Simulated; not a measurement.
# W7MoAl8B8, r2SCAN: a self-consistent calculation at fixed positions

Program: an electronic-structure code (development build), plane waves with its own PAW datasets. The cell is a crystal's, with a point defect. It was generated, and needn't be a real material.

## Input

Lengths are in Å, energies in eV and positions fractional. Keys for the starting density, mixing and convergence are left out.

```yaml
crystal:
  lattice:
    - [6.435554, 0.035384, 0.006072]
    - [1.570467, -6.95752, 0.0033]
    - [3.211894, 0.019282, -6.25148]
  atoms:
    - { symbol: W, position: [0.270098, 0.172852, 0.372285] }
    - { symbol: W, position: [0.016843, 0.185052, 0.871517] }
    - { symbol: Mo, position: [0.762319, 0.184038, 0.380726] }
    - { symbol: W, position: [0.533071, 0.172907, 0.869115] }
    - { symbol: W, position: [0.485206, 0.818577, 0.122905] }
    - { symbol: W, position: [0.228301, 0.822952, 0.624483] }
    - { symbol: W, position: [0.969138, 0.8171, 0.136215] }
    - { symbol: W, position: [0.732094, 0.822011, 0.623181] }
    - { symbol: Al, position: [0.083158, 0.391605, 0.135718] }
    - { symbol: Al, position: [0.594336, 0.391738, 0.122442] }
    - { symbol: Al, position: [0.339292, 0.387942, 0.627898] }
    - { symbol: Al, position: [0.830674, 0.405686, 0.62609] }
    - { symbol: Al, position: [0.161344, 0.603613, 0.379749] }
    - { symbol: Al, position: [0.656944, 0.603515, 0.373491] }
    - { symbol: Al, position: [0.418952, 0.60081, 0.869488] }
    - { symbol: Al, position: [0.913366, 0.593667, 0.863379] }
    - { symbol: B, position: [0.164499, 0.07648, 0.128767] }
    - { symbol: B, position: [0.665364, 0.071091, 0.129337] }
    - { symbol: B, position: [0.419905, 0.064673, 0.632573] }
    - { symbol: B, position: [0.932789, 0.073164, 0.618887] }
    - { symbol: B, position: [0.08088, 0.934595, 0.378085] }
    - { symbol: B, position: [0.568737, 0.937052, 0.384092] }
    - { symbol: B, position: [0.334845, 0.925286, 0.869116] }
    - { symbol: B, position: [0.823557, 0.933098, 0.880055] }
kpoints:
  mp_grid: { grid: [3, 3, 3], shift: [0.5, 0.0, 0.5] }
magnetization:
  spin_polarized: false
scf:
  occupations: { method: cold, width: 0.0172 }
  lower_state_search: "off"
hamiltonian:
  pseudopotentials: { kind: paw }
  xc: r2scan
basis:
  ecutwfc: 500
```

## Result

- Free energy: -83332.0157 eV per cell, -3472.1673 eV per atom (its zero depends on the PAW datasets)
- Energy extrapolated to zero smearing: -83332.0154 eV per cell
- Valence electrons: 160
- k-points at the start of the run: 14
- Spin: not polarised

Electrons near each atom are the smooth valence density's integral over a sphere (radii in Å: W 1.40, Mo 1.40, Al 1.40, B 1.15). The spheres may overlap, only waves up to 11 Å⁻¹ are summed, and the values aren't ionic charges.

| Atom | Electrons |
|---|---|
| W 1 | 12.85 |
| W 2 | 12.75 |
| Mo 3 | 13.01 |
| W 4 | 12.79 |
| W 5 | 12.73 |
| W 6 | 12.80 |
| W 7 | 12.65 |
| W 8 | 12.79 |
| Al 9 | 2.56 |
| Al 10 | 2.60 |
| Al 11 | 2.60 |
| Al 12 | 2.61 |
| Al 13 | 2.56 |
| Al 14 | 2.60 |
| Al 15 | 2.54 |
| Al 16 | 2.55 |
| B 17 | 3.21 |
| B 18 | 3.32 |
| B 19 | 3.40 |
| B 20 | 3.35 |
| B 21 | 3.34 |
| B 22 | 3.36 |
| B 23 | 3.26 |
| B 24 | 3.29 |

Long-wave Fourier components of the smooth valence density, as its integral over the cell times exp(-iG·r), in electrons:

| h k l | d, Å | Re | Im |
|---|---|---|---|
| 0 1 0 | 6.966 | 46.5 | -0.40 |
| 0 0 1 | 6.255 | -1.86 | 0.19 |
| 1 0 0 | 5.620 | -0.49 | 2.55 |
| 1 0 1 | 5.612 | -0.68 | 1.01 |
| 1 1 0 | 4.854 | -0.71 | -0.27 |
| 1 1 1 | 4.848 | -0.81 | 0.46 |
| 0 1 -1 | 4.655 | -1.83 | -0.03 |
| 0 1 1 | 4.653 | -0.41 | 0.32 |
| 1 -1 0 | 4.013 | -1.56 | 0.27 |
| 1 -1 1 | 4.011 | -1.15 | 0.70 |
| 0 2 0 | 3.483 | -33.1 | -0.65 |
| 1 0 -1 | 3.477 | -0.48 | 0.94 |
| 1 0 2 | 3.472 | -1.32 | 0.62 |
| 1 1 -1 | 3.271 | -1.57 | -0.91 |

This state isn't known to be the ground state.
